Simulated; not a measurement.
# ZnAl2Se4, PBE: a self-consistent calculation at fixed positions

Program: an electronic-structure code (development build), plane waves with its own PAW datasets. The cell is strained, with displaced atoms. It was generated, and needn't be a real material.

## Input

Lengths are in Å, energies in eV and positions fractional. Keys for the starting density, mixing and convergence are left out.

```yaml
crystal:
  lattice:
    - [0.041738, 5.490033, 0.035784]
    - [5.259204, 0.041738, -0.163423]
    - [2.81232, 2.730446, -5.551462]
  atoms:
    - { symbol: Zn, position: [0.035581, 0.021227, 0.971462] }
    - { symbol: Al, position: [0.774832, 0.241962, 0.499762] }
    - { symbol: Se, position: [0.371531, 0.395381, 0.754219] }
    - { symbol: Se, position: [0.610872, 0.137711, 0.254462] }
    - { symbol: Se, position: [0.833864, 0.839609, 0.75483] }
    - { symbol: Se, position: [0.092622, 0.577016, 0.286531] }
    - { symbol: Al, position: [0.48379, 0.516141, 0.02679] }
kpoints:
  mp_grid: { grid: [4, 4, 4], shift: [0.5, 0.0, 0.0] }
magnetization:
  spin_polarized: false
scf:
  occupations: { method: fermi_dirac }
  lower_state_search: "off"
hamiltonian:
  pseudopotentials: { kind: paw }
  xc: pbe
basis:
  ecutwfc: 420
```

## Result

- Free energy: -26273.5310 eV per cell, -3753.3616 eV per atom (its zero depends on the PAW datasets)
- Energy extrapolated to zero smearing: -26273.5310 eV per cell
- Valence electrons: 82
- k-points at the start of the run: 32
- Spin: not polarised

Electrons near each atom are the smooth valence density's integral over a sphere (radii in Å: Zn 1.40, Al 1.40, Se 1.40). The spheres may overlap, only waves up to 11 Å⁻¹ are summed, and the values aren't ionic charges.

| Atom | Electrons |
|---|---|
| Zn 1 | 11.38 |
| Al 2 | 2.88 |
| Se 3 | 15.22 |
| Se 4 | 15.24 |
| Se 5 | 15.39 |
| Se 6 | 15.44 |
| Al 7 | 2.77 |

Long-wave Fourier components of the smooth valence density, as its integral over the cell times exp(-iG·r), in electrons:

| h k l | d, Å | Re | Im |
|---|---|---|---|
| 0 0 1 | 5.480 | 7.50 | 1.92 |
| 1 0 0 | 4.935 | 6.99 | 2.29 |
| 1 0 1 | 4.881 | 5.61 | -3.44 |
| 0 1 1 | 4.852 | 3.64 | 0.67 |
| 0 1 0 | 4.628 | 1.95 | -3.47 |
| 1 1 1 | 3.826 | 10.0 | -2.37 |
| 1 -1 0 | 3.764 | 9.24 | 0.96 |
| 1 1 2 | 3.189 | 12.7 | -44.6 |
| 1 -1 -1 | 3.182 | 16.0 | -47.2 |
| 0 1 2 | 3.088 | 10.3 | -1.20 |
| 1 1 0 | 3.087 | -0.50 | 38.8 |
| 1 0 -1 | 3.061 | 5.74 | 0.07 |
| 1 -1 1 | 3.029 | 9.99 | 43.9 |
| 1 0 2 | 3.022 | 12.3 | 1.95 |

This state isn't known to be the ground state.
